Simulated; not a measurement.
# WBi, r2SCAN: a self-consistent calculation at fixed positions

Program: an electronic-structure code (development build), plane waves with its own PAW datasets. The cell is a known structure type with other elements put in, at an estimated volume. It was generated, and needn't be a real material.

## Input

Lengths are in Å, energies in eV and positions fractional. Keys for the starting density, mixing and convergence are left out.

```yaml
crystal:
  lattice:
    - [0.0, 2.916226, 2.916226]
    - [2.916226, 0.0, 2.916226]
    - [2.916226, 2.916226, 0.0]
  atoms:
    - { symbol: W, position: [0.0, 0.0, 0.0] }
    - { symbol: Bi, position: [0.5, 0.5, 0.5] }
kpoints:
  mp_grid: { grid: [5, 5, 5], shift: [0.0, 0.0, 0.0] }
magnetization:
  spin_polarized: false
scf:
  occupations: { method: fermi_dirac }
  lower_state_search: "off"
hamiltonian:
  pseudopotentials: { kind: paw }
  xc: r2scan
basis:
  ecutwfc: 500
```

## Result

- Free energy: -22804.3772 eV per cell, -11402.1886 eV per atom (its zero depends on the PAW datasets)
- Energy extrapolated to zero smearing: -22804.2908 eV per cell
- Valence electrons: 29
- k-points at the start of the run: 10
- Spin: not polarised

Electrons near each atom are the smooth valence density's integral over a sphere (radii in Å: W 1.40, Bi 1.40). The spheres may overlap, only waves up to 11 Å⁻¹ are summed, and the values aren't ionic charges.

| Atom | Electrons |
|---|---|
| W 1 | 12.17 |
| Bi 2 | 13.03 |

Long-wave Fourier components of the smooth valence density, as its integral over the cell times exp(-iG·r), in electrons:

| h k l | d, Å | Re | Im |
|---|---|---|---|
| 0 0 1 | 3.367 | -0.62 | 0.00 |
| 0 1 0 | 3.367 | -0.62 | 0.00 |
| 1 0 0 | 3.367 | -0.62 | 0.00 |
| 1 1 1 | 3.367 | -0.62 | 0.00 |
| 0 1 1 | 2.916 | 14.7 | 0.00 |
| 1 0 1 | 2.916 | 14.7 | 0.00 |
| 1 1 0 | 2.916 | 14.7 | 0.00 |
| 0 1 -1 | 2.062 | 8.80 | 0.00 |
| 1 0 -1 | 2.062 | 8.80 | 0.00 |
| 1 1 2 | 2.062 | 8.80 | 0.00 |
| 1 2 1 | 2.062 | 8.80 | 0.00 |
| 1 -1 0 | 2.062 | 8.80 | 0.00 |
| 2 1 1 | 2.062 | 8.80 | 0.00 |
| 0 1 2 | 1.759 | -0.34 | 0.00 |

This state isn't known to be the ground state.
